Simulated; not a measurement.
# Se5SBa2Ag2Er2, r2SCAN: a self-consistent calculation at fixed positions

Program: an electronic-structure code (development build), plane waves with its own PAW datasets. The cell is a crystal's, with a point defect. It was generated, and needn't be a real material.

## Input

Lengths are in Å, energies in eV and positions fractional. Keys for the starting density, mixing and convergence are left out.

```yaml
crystal:
  lattice:
    - [-0.001098, 4.188189, 0.002455]
    - [9.032041, -2.096466, -0.001474]
    - [2.0288, -0.005599, -8.633291]
  atoms:
    - { symbol: Se, position: [0.508622, 0.002779, 0.495131] }
    - { symbol: Se, position: [0.680391, 0.351764, 0.695106] }
    - { symbol: Se, position: [0.342827, 0.650273, 0.307717] }
    - { symbol: Se, position: [0.989594, 0.996845, 0.999396] }
    - { symbol: S, position: [0.333403, 0.659257, 0.869646] }
    - { symbol: Se, position: [0.670426, 0.342811, 0.130082] }
    - { symbol: Ba, position: [0.143794, 0.275165, 0.437296] }
    - { symbol: Ba, position: [0.868177, 0.733633, 0.569621] }
    - { symbol: Ag, position: [0.521257, 0.035364, 0.793485] }
    - { symbol: Ag, position: [0.480424, 0.962971, 0.214297] }
    - { symbol: Er, position: [0.164231, 0.329041, 0.915636] }
    - { symbol: Er, position: [0.821112, 0.668974, 0.084193] }
kpoints:
  mp_grid: { grid: [5, 2, 2], shift: [0.5, 0.0, 0.5] }
magnetization:
  spin_polarized: false
scf:
  occupations: { method: fermi_dirac }
  lower_state_search: standard
hamiltonian:
  pseudopotentials: { kind: paw }
  xc: r2scan
basis:
  ecutwfc: 500
```

## Result

- Free energy: -79646.8026 eV per cell, -6637.2335 eV per atom (its zero depends on the PAW datasets)
- Energy extrapolated to zero smearing: -79646.3972 eV per cell
- Valence electrons: 188
- k-points at the start of the run: 10
- Spin: not polarised

Electrons near each atom are the smooth valence density's integral over a sphere (radii in Å: Se 1.40, S 1.32, Ba 1.40, Ag 1.40, Er 1.40). The spheres may overlap, only waves up to 11 Å⁻¹ are summed, and the values aren't ionic charges.

| Atom | Electrons |
|---|---|
| Se 1 | 15.16 |
| Se 2 | 15.15 |
| Se 3 | 15.14 |
| Se 4 | 15.10 |
| S 5 | 5.31 |
| Se 6 | 15.13 |
| Ba 7 | 7.36 |
| Ba 8 | 7.35 |
| Ag 9 | 17.93 |
| Ag 10 | 17.96 |
| Er 11 | 19.86 |
| Er 12 | 19.85 |

Long-wave Fourier components of the smooth valence density, as its integral over the cell times exp(-iG·r), in electrons:

| h k l | d, Å | Re | Im |
|---|---|---|---|
| 0 1 0 | 8.792 | 14.0 | -7.80 |
| 0 0 1 | 8.633 | 32.4 | -7.25 |
| 0 1 1 | 7.014 | 21.3 | -1.93 |
| 0 1 -1 | 5.557 | -35.8 | -8.45 |
| 0 2 0 | 4.396 | 9.64 | 9.18 |
| 0 2 1 | 4.339 | -14.0 | 7.77 |
| 0 0 2 | 4.317 | 2.78 | -6.71 |
| 0 1 2 | 4.282 | 13.0 | 7.07 |
| 1 -1 0 | 4.074 | -23.0 | -5.10 |
| 1 0 0 | 4.074 | -27.8 | 11.0 |
| 1 -1 -1 | 3.764 | 23.0 | -6.67 |
| 1 0 1 | 3.760 | 22.3 | 12.3 |
| 1 0 -1 | 3.613 | 26.0 | 0.37 |
| 1 -1 1 | 3.610 | 27.9 | -3.29 |

This state isn't known to be the ground state.
